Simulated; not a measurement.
# Na4O4Pt2, r2SCAN: a self-consistent calculation at fixed positions

Program: an electronic-structure code (development build), plane waves with its own PAW datasets. The cell is strained, with displaced atoms. It was generated, and needn't be a real material.

## Input

Lengths are in Å, energies in eV and positions fractional. Keys for the starting density, mixing and convergence are left out.

```yaml
crystal:
  lattice:
    - [0.057548, 6.585569, 0.055394]
    - [4.496791, 0.042299, -0.030373]
    - [2.29454, 1.62497, -4.821722]
  atoms:
    - { symbol: Na, position: [0.157603, 0.319585, 0.357449] }
    - { symbol: Na, position: [0.664646, 0.311434, 0.357509] }
    - { symbol: Na, position: [0.339886, 0.672431, 0.642413] }
    - { symbol: Na, position: [0.832312, 0.671438, 0.638955] }
    - { symbol: O, position: [0.179401, 0.859084, 0.271524] }
    - { symbol: O, position: [0.681401, 0.871815, 0.265623] }
    - { symbol: O, position: [0.3222, 0.121857, 0.728743] }
    - { symbol: O, position: [0.819265, 0.13188, 0.727006] }
    - { symbol: Pt, position: [0.99505, 0.99271, 0.992639] }
    - { symbol: Pt, position: [0.492128, 0.011032, 0.01077] }
kpoints:
  mp_grid: { grid: [3, 5, 4], shift: [0.5, 0.5, 0.5] }
magnetization:
  spin_polarized: false
scf:
  occupations: { method: gaussian, width: 0.0383 }
  lower_state_search: "off"
hamiltonian:
  pseudopotentials: { kind: paw }
  xc: r2scan
basis:
  ecutwfc: 500
```

## Result

- Free energy: -33303.9827 eV per cell, -3330.3983 eV per atom (its zero depends on the PAW datasets)
- Energy extrapolated to zero smearing: -33303.9827 eV per cell
- Valence electrons: 96
- k-points at the start of the run: 30
- Spin: not polarised

Electrons near each atom are the smooth valence density's integral over a sphere (radii in Å: Na 1.40, O 0.95, Pt 1.40). The spheres may overlap, only waves up to 11 Å⁻¹ are summed, and the values aren't ionic charges.

| Atom | Electrons |
|---|---|
| Na 1 | 8.43 |
| Na 2 | 8.43 |
| Na 3 | 8.43 |
| Na 4 | 8.43 |
| O 5 | 5.66 |
| O 6 | 5.68 |
| O 7 | 5.65 |
| O 8 | 5.66 |
| Pt 9 | 17.05 |
| Pt 10 | 17.06 |

Long-wave Fourier components of the smooth valence density, as the integral over the cell of the density times exp(-iG·r), in electrons:

| h k l | d, Å | Re | Im |
|---|---|---|---|
| 1 0 0 | 6.264 | -0.04 | 0.16 |
| 0 0 1 | 4.819 | 6.69 | -0.45 |
| 1 0 1 | 4.559 | -0.09 | 0.47 |
| 0 1 1 | 4.096 | 27.4 | -0.71 |
| 0 1 0 | 4.053 | 27.9 | -0.50 |
| 1 1 1 | 3.677 | 0.84 | 2.94 |
| 1 -1 0 | 3.602 | -0.91 | -1.16 |
| 1 0 -1 | 3.353 | -0.15 | -1.19 |
| 1 1 0 | 3.234 | 0.13 | 1.05 |
| 1 -1 -1 | 3.224 | 0.11 | -3.45 |
| 2 0 0 | 3.132 | -1.48 | 1.69 |
| 2 0 1 | 3.099 | -1.13 | 1.26 |
| 1 1 2 | 2.688 | -0.75 | 3.29 |
| 2 1 1 | 2.680 | 28.0 | 2.22 |

This state isn't known to be the ground state.
